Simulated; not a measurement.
# In4Au2Ca2, a composed functional: a self-consistent calculation at fixed positions

Program: an electronic-structure code (development build), plane waves with its own PAW datasets. The cell is strained, with displaced atoms. It was generated, and needn't be a real material.

## Input

Lengths are in Å, energies in eV and positions fractional. Keys for the starting density, mixing and convergence are left out.

```yaml
crystal:
  lattice:
    - [4.482948, 0.068312, 0.049035]
    - [2.161029, -5.197795, 0.032831]
    - [-0.08163, 0.011752, -8.126699]
  atoms:
    - { symbol: In, position: [0.296531, 0.278361, 0.930121] }
    - { symbol: In, position: [0.585732, 0.72509, 0.421485] }
    - { symbol: In, position: [0.609009, 0.672239, 0.073708] }
    - { symbol: In, position: [0.314482, 0.287665, 0.568861] }
    - { symbol: Au, position: [0.780107, 0.405916, 0.777689] }
    - { symbol: Au, position: [0.231195, 0.580849, 0.256904] }
    - { symbol: Ca, position: [0.0821, 0.837724, 0.756908] }
    - { symbol: Ca, position: [0.850765, 0.172639, 0.281598] }
kpoints:
  mp_grid: { grid: [4, 4, 3], shift: [0.0, 0.0, 0.5] }
magnetization:
  spin_polarized: false
scf:
  occupations: { method: fermi_dirac }
  lower_state_search: "off"
hamiltonian:
  pseudopotentials: { kind: paw }
  xc: { exchange: pbe, correlation: lda }
basis:
  ecutwfc: 420
```

## Result

- Free energy: -52776.0668 eV per cell, -6597.0084 eV per atom (its zero depends on the PAW datasets)
- Energy extrapolated to zero smearing: -52776.0049 eV per cell
- Valence electrons: 110
- k-points at the start of the run: 26
- Spin: not polarised

Electrons near each atom are the smooth valence density's integral over a sphere (radii in Å: In 1.40, Au 1.40, Ca 1.40). The spheres may overlap, only waves up to 11 Å⁻¹ are summed, and the values aren't ionic charges.

| Atom | Electrons |
|---|---|
| In 1 | 11.66 |
| In 2 | 11.70 |
| In 3 | 11.69 |
| In 4 | 11.56 |
| Au 5 | 18.07 |
| Au 6 | 18.16 |
| Ca 7 | 8.46 |
| Ca 8 | 8.50 |

Long-wave Fourier components of the smooth valence density, as its integral over the cell times exp(-iG·r), in electrons:

| h k l | d, Å | Re | Im |
|---|---|---|---|
| 0 0 1 | 8.125 | 1.04 | -0.98 |
| 0 1 0 | 5.230 | -30.6 | -2.32 |
| 0 1 -1 | 4.405 | -24.1 | -3.48 |
| 0 1 1 | 4.391 | 15.4 | 1.29 |
| 1 0 0 | 4.165 | -7.45 | -4.94 |
| 1 1 0 | 4.074 | 2.71 | -5.72 |
| 0 0 2 | 4.063 | -18.3 | 9.92 |
| 1 0 -1 | 3.734 | 8.17 | -4.54 |
| 1 0 1 | 3.679 | -5.59 | 9.39 |
| 1 1 -1 | 3.672 | -9.01 | 0.40 |
| 1 1 1 | 3.612 | 9.59 | -8.58 |
| 0 1 -2 | 3.214 | 7.28 | -0.38 |
| 0 1 2 | 3.203 | 12.5 | -1.96 |
| 1 0 -2 | 2.935 | -18.0 | -7.09 |

This state isn't known to be the ground state.
